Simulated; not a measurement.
# C4O4, r2SCAN: a self-consistent calculation at fixed positions

Program: an electronic-structure code (development build), plane waves with its own PAW datasets. The cell is strained, with displaced atoms. It was generated, and needn't be a real material.

## Input

Lengths are in Å, energies in eV and positions fractional. Keys for the starting density, mixing and convergence are left out.

```yaml
crystal:
  lattice:
    - [5.74357614, 0.04271686, -0.0113803]
    - [0.04271686, 5.74989923, -0.16956045]
    - [-0.0113803, -0.16956045, 5.66008821]
  atoms:
    - { symbol: C, position: [0.93888773, 0.96471368, 0.96028237] }
    - { symbol: C, position: [0.53942464, 0.03968086, 0.44890762] }
    - { symbol: C, position: [0.44869833, 0.54731104, 0.03583504] }
    - { symbol: C, position: [0.04120319, 0.45056324, 0.55332703] }
    - { symbol: O, position: [0.05357051, 0.05838553, 0.07261762] }
    - { symbol: O, position: [0.42960947, 0.91617214, 0.54959576] }
    - { symbol: O, position: [0.55910664, 0.42708313, 0.92509176] }
    - { symbol: O, position: [0.92371718, 0.56672824, 0.44558031] }
kpoints:
  mp_grid: { grid: [3, 3, 3], shift: [0.0, 0.5, 0.5] }
magnetization:
  spin_polarized: false
scf:
  occupations: { method: fermi_dirac }
  lower_state_search: "off"
hamiltonian:
  pseudopotentials: { kind: paw }
  xc: r2scan
total_charge: 1
basis:
  ecutwfc: 500
```

## Result

- Free energy: -3267.9208 eV per cell, -408.4901 eV per atom (its zero depends on the PAW datasets)
- Energy extrapolated to zero smearing: -3267.7986 eV per cell
- Valence electrons: 39
- k-points at the start of the run: 14
- Spin: not polarised

Electrons near each atom are the smooth valence density's integral over a sphere (radii in Å: C 1.06, O 0.95). The spheres may overlap, only waves up to 11 Å⁻¹ are summed, and the values aren't ionic charges.

| Atom | Electrons |
|---|---|
| C 1 | 5.13 |
| C 2 | 4.59 |
| C 3 | 4.80 |
| C 4 | 4.56 |
| O 5 | 6.15 |
| O 6 | 5.95 |
| O 7 | 6.03 |
| O 8 | 5.94 |

Long-wave Fourier components of the smooth valence density, as its integral over the cell times exp(-iG·r), in electrons:

| h k l | d, Å | Re | Im |
|---|---|---|---|
| 1 0 0 | 5.743 | -0.11 | 0.52 |
| 0 1 0 | 5.742 | 0.06 | 0.48 |
| 0 0 1 | 5.653 | -0.42 | 0.04 |
| 0 1 -1 | 4.153 | 0.16 | -3.40 |
| 1 1 0 | 4.091 | 0.85 | -4.39 |
| 1 0 -1 | 4.035 | 0.31 | 4.29 |
| 1 -1 0 | 4.031 | 0.19 | -3.48 |
| 1 0 1 | 4.022 | 0.01 | -3.94 |
| 0 1 1 | 3.914 | 0.60 | -6.63 |
| 1 1 -1 | 3.386 | 22.8 | 1.01 |
| 1 -1 1 | 3.345 | 22.1 | -0.02 |
| 1 1 1 | 3.246 | 21.4 | 2.88 |
| 1 -1 -1 | 3.223 | 21.4 | 1.28 |
| 2 0 0 | 2.872 | 17.8 | 1.86 |

This state isn't known to be the ground state.
